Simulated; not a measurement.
# Cu2F4, PBE: a self-consistent calculation at fixed positions

Program: an electronic-structure code (development build), plane waves with its own PAW datasets. The cell is a known structure type with other elements put in, at an estimated volume. It was generated, and needn't be a real material.

## Input

Lengths are in Å, energies in eV and positions fractional. Keys for the starting density, mixing and convergence are left out.

```yaml
crystal:
  lattice:
    - [4.70346268, 0.0, 0.0]
    - [0.0, 4.84667628, 0.0]
    - [0.0, 0.0, 3.16579146]
  atoms:
    - { symbol: Cu, position: [0.0, 0.0, 0.0], spin: 1, spin_axis: [-0.66792, 0.06699, -0.74122] }
    - { symbol: Cu, position: [0.5, 0.5, 0.5], spin: 1, spin_axis: [-0.66576, 0.07856, 0.74202] }
    - { symbol: F, position: [0.275, 0.325, 0.0] }
    - { symbol: F, position: [0.725, 0.675, 0.0] }
    - { symbol: F, position: [0.775, 0.175, 0.5] }
    - { symbol: F, position: [0.225, 0.825, 0.5] }
kpoints:
  mp_grid: { grid: [4, 4, 6], shift: [0.0, 0.0, 0.0] }
magnetization:
  noncollinear: true
  spin_orbit: false
scf:
  occupations: { method: fermi_dirac, width: 0.0579 }
hamiltonian:
  pseudopotentials: { kind: paw }
  xc: pbe
basis:
  ecutwfc: 420
```

## Result

- Free energy: -16481.6326 eV per cell, -2746.9388 eV per atom (its zero depends on the PAW datasets)
- Energy extrapolated to zero smearing: -16481.6165 eV per cell
- Valence electrons: 66
- k-points at the start of the run: 36
- Spin: spinor wavefunctions
- Total spin moment of the cell: about (-2.0, 0.2, 0.0) μB

Electrons near each atom are the smooth valence density's integral over a sphere (radii in Å: Cu 1.40, F 0.96). The spheres may overlap, only waves up to 11 Å⁻¹ are summed, and the values aren't ionic charges. The spin moments are the program's own, under a smooth weight round each atom that overlaps its neighbours', so an atom can show some of a neighbour's spin and they needn't add up to the total.

| Atom | Electrons | Spin moment (x, y, z), μB |
|---|---|---|
| Cu 1 | 18.45 | -0.73, 0.08, 0.00 |
| Cu 2 | 18.45 | -0.73, 0.08, 0.00 |
| F 3 | 6.69 | -0.18, 0.02, 0.00 |
| F 4 | 6.69 | -0.18, 0.02, 0.00 |
| F 5 | 6.69 | -0.18, 0.02, 0.00 |
| F 6 | 6.69 | -0.18, 0.02, 0.00 |

Long-wave Fourier components of the smooth valence density, as its integral over the cell times exp(-iG·r), in electrons:

| h k l | d, Å | Re | Im |
|---|---|---|---|
| 1 1 0 | 3.375 | 31.7 | 0.00 |
| 1 -1 0 | 3.375 | 31.7 | 0.00 |
| 0 1 1 | 2.651 | 18.0 | 0.00 |
| 0 1 -1 | 2.651 | 18.0 | 0.00 |
| 1 0 1 | 2.626 | 23.9 | 0.00 |
| 1 0 -1 | 2.626 | 23.9 | 0.00 |
| 0 2 0 | 2.423 | 14.8 | 0.00 |
| 2 0 0 | 2.352 | 7.89 | 0.00 |
| 1 1 1 | 2.309 | -16.1 | 0.00 |
| 1 1 -1 | 2.309 | -16.1 | 0.00 |
| 1 -1 1 | 2.309 | 16.1 | 0.00 |
| 1 -1 -1 | 2.309 | 16.1 | 0.00 |
| 1 2 0 | 2.154 | 13.7 | 0.00 |
| 1 -2 0 | 2.154 | -13.7 | 0.00 |

This state isn't known to be the ground state.
